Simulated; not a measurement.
# B7Bi6, PBE: a self-consistent calculation at fixed positions

Program: an electronic-structure code (development build), plane waves with its own PAW datasets. The cell is a known structure type with other elements put in, at an estimated volume. It was generated, and needn't be a real material.

## Input

Lengths are in Å, energies in eV and positions fractional. Keys for the starting density, mixing and convergence are left out.

```yaml
crystal:
  lattice:
    - [5.29602, 0.0, 0.0]
    - [-2.64801, 4.586495, 0.0]
    - [-2.64801, 1.528832, 9.683934]
  atoms:
    - { symbol: B, position: [0.0, 0.0, 0.0] }
    - { symbol: B, position: [0.589, 0.90937, 0.77026] }
    - { symbol: B, position: [0.09063, 0.90937, 0.77026] }
    - { symbol: B, position: [0.09063, 0.411, 0.77026] }
    - { symbol: B, position: [0.90937, 0.589, 0.22974] }
    - { symbol: B, position: [0.90937, 0.09063, 0.22974] }
    - { symbol: B, position: [0.411, 0.09063, 0.22974] }
    - { symbol: Bi, position: [0.16645, 0.83355, 0.49935] }
    - { symbol: Bi, position: [0.83355, 0.16645, 0.50065] }
    - { symbol: Bi, position: [0.34837, 0.65163, 0.04511] }
    - { symbol: Bi, position: [0.65163, 0.34837, 0.95489] }
    - { symbol: Bi, position: [0.45128, 0.54872, 0.35384] }
    - { symbol: Bi, position: [0.54872, 0.45128, 0.64616] }
kpoints:
  mp_grid: { grid: [4, 4, 2], shift: [0.0, 0.0, 0.0] }
magnetization:
  spin_polarized: false
scf:
  occupations: { method: fermi_dirac }
  lower_state_search: "off"
hamiltonian:
  pseudopotentials: { kind: paw }
  xc: pbe
basis:
  ecutwfc: 420
```

## Result

- Free energy: -75446.1015 eV per cell, -5803.5463 eV per atom (its zero depends on the PAW datasets)
- Energy extrapolated to zero smearing: -75446.0245 eV per cell
- Valence electrons: 111
- k-points at the start of the run: 14
- Spin: not polarised

Electrons near each atom are the smooth valence density's integral over a sphere (radii in Å: B 1.15, Bi 1.40). The spheres may overlap, only waves up to 11 Å⁻¹ are summed, and the values aren't ionic charges.

| Atom | Electrons |
|---|---|
| B 1 | 2.08 |
| B 2 | 2.14 |
| B 3 | 2.14 |
| B 4 | 2.14 |
| B 5 | 2.14 |
| B 6 | 2.14 |
| B 7 | 2.14 |
| Bi 8 | 12.87 |
| Bi 9 | 12.87 |
| Bi 10 | 12.74 |
| Bi 11 | 12.74 |
| Bi 12 | 12.90 |
| Bi 13 | 12.90 |

Long-wave Fourier components of the smooth valence density, as its integral over the cell times exp(-iG·r), in electrons:

| h k l | d, Å | Re | Im |
|---|---|---|---|
| 0 0 1 | 9.684 | -13.1 | 0.00 |
| 0 0 2 | 4.842 | 25.4 | 0.00 |
| 1 0 0 | 4.530 | -17.0 | 0.00 |
| 1 -1 -1 | 4.530 | -17.0 | 0.00 |
| 0 1 0 | 4.530 | -17.0 | 0.00 |
| 1 0 -1 | 4.374 | 0.09 | 0.00 |
| 1 -1 0 | 4.374 | 0.09 | 0.00 |
| 0 1 1 | 4.374 | 0.09 | 0.00 |
| 0 1 -1 | 3.878 | -14.6 | 0.00 |
| 1 0 1 | 3.878 | -14.6 | 0.00 |
| 1 -1 -2 | 3.878 | -14.6 | 0.00 |
| 0 1 2 | 3.600 | 6.03 | 0.00 |
| 1 0 -2 | 3.600 | 6.03 | 0.00 |
| 1 -1 1 | 3.600 | 6.02 | 0.00 |

This state isn't known to be the ground state.
